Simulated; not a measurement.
# F7Li4Cs4, LDA: a self-consistent calculation at fixed positions

Program: an electronic-structure code (development build), plane waves with its own PAW datasets. The cell is a crystal's, with a point defect. It was generated, and needn't be a real material.

## Input

Lengths are in Å, energies in eV and positions fractional. Keys for the starting density, mixing and convergence are left out.

```yaml
crystal:
  lattice:
    - [6.165019, -0.122098, 0.004096]
    - [3.200748, -5.844761, -0.12381]
    - [0.113048, -0.179226, -8.333274]
  atoms:
    - { symbol: F, position: [0.668158, 0.67142, 0.747594] }
    - { symbol: F, position: [0.337754, 0.330814, 0.249454] }
    - { symbol: Li, position: [0.456091, 0.583157, 0.63704] }
    - { symbol: Li, position: [0.957954, 0.583142, 0.863463] }
    - { symbol: Li, position: [0.543203, 0.417302, 0.36388] }
    - { symbol: Li, position: [0.040281, 0.417527, 0.136492] }
    - { symbol: Cs, position: [0.657575, 0.184496, 0.928226] }
    - { symbol: Cs, position: [0.155767, 0.179962, 0.572862] }
    - { symbol: Cs, position: [0.336423, 0.820807, 0.07395] }
    - { symbol: Cs, position: [0.841086, 0.815564, 0.42865] }
    - { symbol: F, position: [0.149444, 0.696618, 0.75022] }
    - { symbol: F, position: [0.848827, 0.30876, 0.249226] }
    - { symbol: F, position: [0.112779, 0.288875, 0.924845] }
    - { symbol: F, position: [0.397884, 0.712581, 0.422525] }
    - { symbol: F, position: [0.894269, 0.705712, 0.077209] }
kpoints:
  mp_grid: { grid: [4, 3, 2], shift: [0.5, 0.5, 0.5] }
magnetization:
  spin_polarized: false
scf:
  occupations: { method: fermi_dirac }
  lower_state_search: "off"
hamiltonian:
  pseudopotentials: { kind: paw }
  xc: lda
total_charge: 1
basis:
  ecutwfc: 420
```

## Result

- Free energy: -28407.5258 eV per cell, -1893.8351 eV per atom (its zero depends on the PAW datasets)
- Energy extrapolated to zero smearing: -28407.5258 eV per cell
- Valence electrons: 96
- k-points at the start of the run: 12
- Spin: not polarised

Electrons near each atom are the smooth valence density's integral over a sphere (radii in Å: F 0.96, Li 1.40, Cs 1.40). The spheres may overlap, only waves up to 11 Å⁻¹ are summed, and the values aren't ionic charges.

| Atom | Electrons |
|---|---|
| F 1 | 6.65 |
| F 2 | 6.65 |
| Li 3 | 3.37 |
| Li 4 | 4.25 |
| Li 5 | 3.68 |
| Li 6 | 4.36 |
| Cs 7 | 6.64 |
| Cs 8 | 6.64 |
| Cs 9 | 6.65 |
| Cs 10 | 6.65 |
| F 11 | 6.65 |
| F 12 | 6.65 |
| F 13 | 6.68 |
| F 14 | 6.67 |
| F 15 | 6.68 |

Long-wave Fourier components of the smooth valence density, as its integral over the cell times exp(-iG·r), in electrons:

| h k l | d, Å | Re | Im |
|---|---|---|---|
| 0 0 1 | 8.328 | 6.37 | -3.43 |
| 0 1 0 | 5.776 | -14.0 | 6.85 |
| 1 1 0 | 5.528 | -5.07 | -4.42 |
| 1 0 0 | 5.349 | 6.44 | -4.20 |
| 0 1 1 | 4.845 | -11.2 | -5.04 |
| 1 1 1 | 4.673 | -6.82 | 1.47 |
| 0 1 -1 | 4.653 | 8.00 | -7.21 |
| 1 1 -1 | 4.541 | -10.8 | 6.42 |
| 1 0 -1 | 4.521 | 7.46 | 0.40 |
| 1 0 1 | 4.480 | 10.1 | 5.64 |
| 0 0 2 | 4.164 | -3.93 | 4.87 |
| 0 1 2 | 3.449 | 17.1 | 2.00 |
| 1 1 2 | 3.377 | -6.83 | 1.60 |
| 1 2 0 | 3.325 | -1.28 | 4.90 |

This state isn't known to be the ground state.
